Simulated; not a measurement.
# Pb2Yb2, PBE: a self-consistent calculation at fixed positions

Program: an electronic-structure code (development build), plane waves with its own PAW datasets. The cell is strained, with displaced atoms. It was generated, and needn't be a real material.

## Input

Lengths are in Å, energies in eV and positions fractional. Keys for the starting density, mixing and convergence are left out.

```yaml
crystal:
  lattice:
    - [5.108708, 0.031014, 0.011315]
    - [0.031014, 5.243703, -0.043884]
    - [0.009886, -0.038343, 4.427259]
  atoms:
    - { symbol: Pb, position: [0.992051, 0.068957, 0.915496] }
    - { symbol: Pb, position: [0.550394, 0.557078, 0.023826] }
    - { symbol: Yb, position: [0.984045, 0.44767, 0.540726] }
    - { symbol: Yb, position: [0.425272, 0.033347, 0.464185] }
kpoints:
  mp_grid: { grid: [4, 4, 4], shift: [0.0, 0.5, 0.5] }
magnetization:
  spin_polarized: false
scf:
  occupations: { method: fermi_dirac }
  lower_state_search: "off"
hamiltonian:
  pseudopotentials: { kind: paw }
  xc: pbe
basis:
  ecutwfc: 420
```

## Result

- Free energy: -51403.2573 eV per cell, -12850.8143 eV per atom (its zero depends on the PAW datasets)
- Energy extrapolated to zero smearing: -51403.1781 eV per cell
- Valence electrons: 76
- k-points at the start of the run: 32
- Spin: not polarised

Electrons near each atom are the smooth valence density's integral over a sphere (radii in Å: Pb 1.40, Yb 1.40). The spheres may overlap, only waves up to 11 Å⁻¹ are summed, and the values aren't ionic charges.

| Atom | Electrons |
|---|---|
| Pb 1 | 12.23 |
| Pb 2 | 12.09 |
| Yb 3 | 22.17 |
| Yb 4 | 22.05 |

Long-wave Fourier components of the smooth valence density, as its integral over the cell times exp(-iG·r), in electrons:

| h k l | d, Å | Re | Im |
|---|---|---|---|
| 0 1 0 | 5.243 | 0.33 | -11.8 |
| 1 0 0 | 5.108 | 2.69 | -3.25 |
| 0 0 1 | 4.427 | -19.2 | 4.29 |
| 1 1 0 | 3.681 | -18.7 | -21.4 |
| 1 -1 0 | 3.637 | -14.8 | -2.71 |
| 0 1 -1 | 3.411 | -4.84 | 12.0 |
| 0 1 1 | 3.354 | 1.02 | 5.92 |
| 1 0 1 | 3.353 | -4.31 | 22.2 |
| 1 0 -1 | 3.338 | -0.24 | -4.35 |
| 1 1 -1 | 2.842 | 38.5 | 1.57 |
| 1 -1 1 | 2.831 | 34.4 | 10.2 |
| 1 1 1 | 2.818 | 41.2 | 6.05 |
| 1 -1 -1 | 2.790 | 43.4 | 8.29 |
| 0 2 0 | 2.621 | 34.7 | -6.02 |

This state isn't known to be the ground state.
